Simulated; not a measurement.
# Cu2ZnSnS4, a composed functional: a self-consistent calculation at fixed positions

Program: an electronic-structure code (development build), plane waves with its own PAW datasets. The cell matches entry 4328658 of the Crystallography Open Database, at 1.034 times its volume per atom.

## Input

Lengths are in Å, energies in eV and positions fractional. Keys for the starting density, mixing and convergence are left out.

```yaml
crystal:
  lattice:
    - [0.0, 5.494164, 0.0]
    - [5.494164, 0.0, 0.0]
    - [2.747082, 2.747082, -5.48466]
  atoms:
    - { symbol: Cu, position: [0.0, 0.0, 0.0] }
    - { symbol: Cu, position: [0.75, 0.25, 0.5] }
    - { symbol: Zn, position: [0.25, 0.75, 0.5] }
    - { symbol: Sn, position: [0.5, 0.5, 0.0] }
    - { symbol: S, position: [0.37161, 0.88441, 0.74358] }
    - { symbol: S, position: [0.11559, 0.11519, 0.25642] }
    - { symbol: S, position: [0.88481, 0.37201, 0.74358] }
    - { symbol: S, position: [0.62799, 0.62839, 0.25642] }
kpoints:
  mp_grid: { grid: [2, 2, 2], shift: [0, 0, 0] }
magnetization:
  spin_polarized: false
scf:
  occupations: { method: fermi_dirac, width: 0.0175 }
hamiltonian:
  pseudopotentials: { kind: paw }
  xc:
    exchange: pbe
    correlation: pbe
    exx: { coeff: 0.404, omega: 0.128 }
basis:
  ecutwfc: 420
```

## Result

The hybrid ran on the mesh above. Its free energy and density were then corrected to a 4×4×4 mesh, by adding the change that a PBE run showed between the two meshes.

- Free energy: -26214.1847 eV per cell, -3276.7731 eV per atom (its zero depends on the PAW datasets)
- Valence electrons: 88
- k-points at the start of the run: 4
- Spin: not polarised

Electrons near each atom are the smooth valence density's integral over a sphere (radii in Å: Cu 1.40, Zn 1.40, Sn 1.40, S 1.32). The spheres may overlap, only waves up to 11 Å⁻¹ are summed, and the values aren't ionic charges.

| Atom | Electrons |
|---|---|
| Cu 1 | 18.66 |
| Cu 2 | 18.67 |
| Zn 3 | 11.39 |
| Sn 4 | 12.29 |
| S 5 | 5.44 |
| S 6 | 5.44 |
| S 7 | 5.44 |
| S 8 | 5.44 |

Long-wave Fourier components of the smooth valence density, as its integral over the cell times exp(-iG·r), in electrons:

| h k l | d, Å | Re | Im |
|---|---|---|---|
| 0 0 1 | 5.485 | 0.14 | 0.00 |
| 0 1 0 | 4.912 | 6.66 | -6.83 |
| 0 1 1 | 4.912 | 6.66 | 6.83 |
| 1 0 0 | 4.912 | 6.66 | 6.83 |
| 1 0 1 | 4.912 | 6.66 | -6.83 |
| 1 1 1 | 3.885 | 0.15 | 0.00 |
| 1 -1 0 | 3.885 | 0.15 | 0.00 |
| 1 1 0 | 3.170 | 47.1 | -11.6 |
| 1 1 2 | 3.170 | 47.1 | 11.6 |
| 1 -1 1 | 3.170 | 47.1 | -11.6 |
| 1 -1 -1 | 3.170 | 47.1 | 11.6 |
| 0 1 2 | 3.044 | 6.39 | -6.32 |
| 0 1 -1 | 3.044 | 6.39 | 6.32 |
| 1 0 2 | 3.044 | 6.39 | 6.32 |

This state isn't known to be the ground state.
